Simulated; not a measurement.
# Rb3AuO, PBE: a self-consistent calculation at fixed positions

Program: an electronic-structure code (development build), plane waves with its own PAW datasets. The cell is strained, with displaced atoms. It was generated, and needn't be a real material.

## Input

Lengths are in Å, energies in eV and positions fractional. Keys for the starting density, mixing and convergence are left out.

```yaml
crystal:
  lattice:
    - [5.473954, -0.056009, 0.141729]
    - [-0.056009, 5.419546, 0.009971]
    - [0.141729, 0.009971, 5.543565]
  atoms:
    - { symbol: Rb, position: [0.521347, 0.444584, 0.014727] }
    - { symbol: Rb, position: [0.945613, 0.538641, 0.513672] }
    - { symbol: Rb, position: [0.473364, 0.038056, 0.522995] }
    - { symbol: Au, position: [0.026263, 0.977203, 0.98787] }
    - { symbol: O, position: [0.439565, 0.549655, 0.488439] }
kpoints:
  mp_grid: { grid: [4, 4, 3], shift: [0.0, 0.0, 0.0] }
magnetization:
  spin_polarized: false
scf:
  occupations: { method: fermi_dirac }
  lower_state_search: "off"
hamiltonian:
  pseudopotentials: { kind: paw }
  xc: pbe
basis:
  ecutwfc: 420
```

## Result

- Free energy: -23519.4374 eV per cell, -4703.8875 eV per atom (its zero depends on the PAW datasets)
- Energy extrapolated to zero smearing: -23519.4258 eV per cell
- Valence electrons: 52
- k-points at the start of the run: 26
- Spin: not polarised

Electrons near each atom are the smooth valence density's integral over a sphere (radii in Å: Rb 1.40, Au 1.40, O 0.95). The spheres may overlap, only waves up to 11 Å⁻¹ are summed, and the values aren't ionic charges.

| Atom | Electrons |
|---|---|
| Rb 1 | 7.48 |
| Rb 2 | 7.50 |
| Rb 3 | 7.50 |
| Au 4 | 17.76 |
| O 5 | 5.52 |

Long-wave Fourier components of the smooth valence density, as the integral over the cell of the density times exp(-iG·r), in electrons:

| h k l | d, Å | Re | Im |
|---|---|---|---|
| 0 0 1 | 5.538 | 3.69 | 1.79 |
| 1 0 0 | 5.468 | 3.59 | -2.88 |
| 0 1 0 | 5.419 | 4.15 | 1.89 |
| 1 0 1 | 3.995 | 14.1 | 1.09 |
| 1 -1 0 | 3.889 | 13.0 | -8.59 |
| 0 1 1 | 3.882 | 14.0 | 0.68 |
| 0 1 -1 | 3.865 | 14.2 | -3.74 |
| 1 1 0 | 3.809 | 14.0 | 1.07 |
| 1 0 -1 | 3.794 | 13.6 | -2.07 |
| 1 -1 1 | 3.234 | 21.0 | -5.33 |
| 1 1 1 | 3.197 | 21.1 | -0.35 |
| 1 -1 -1 | 3.134 | 18.8 | -3.96 |
| 1 1 -1 | 3.083 | 20.1 | 1.24 |
| 0 0 2 | 2.769 | 25.9 | -0.08 |

This state isn't known to be the ground state.
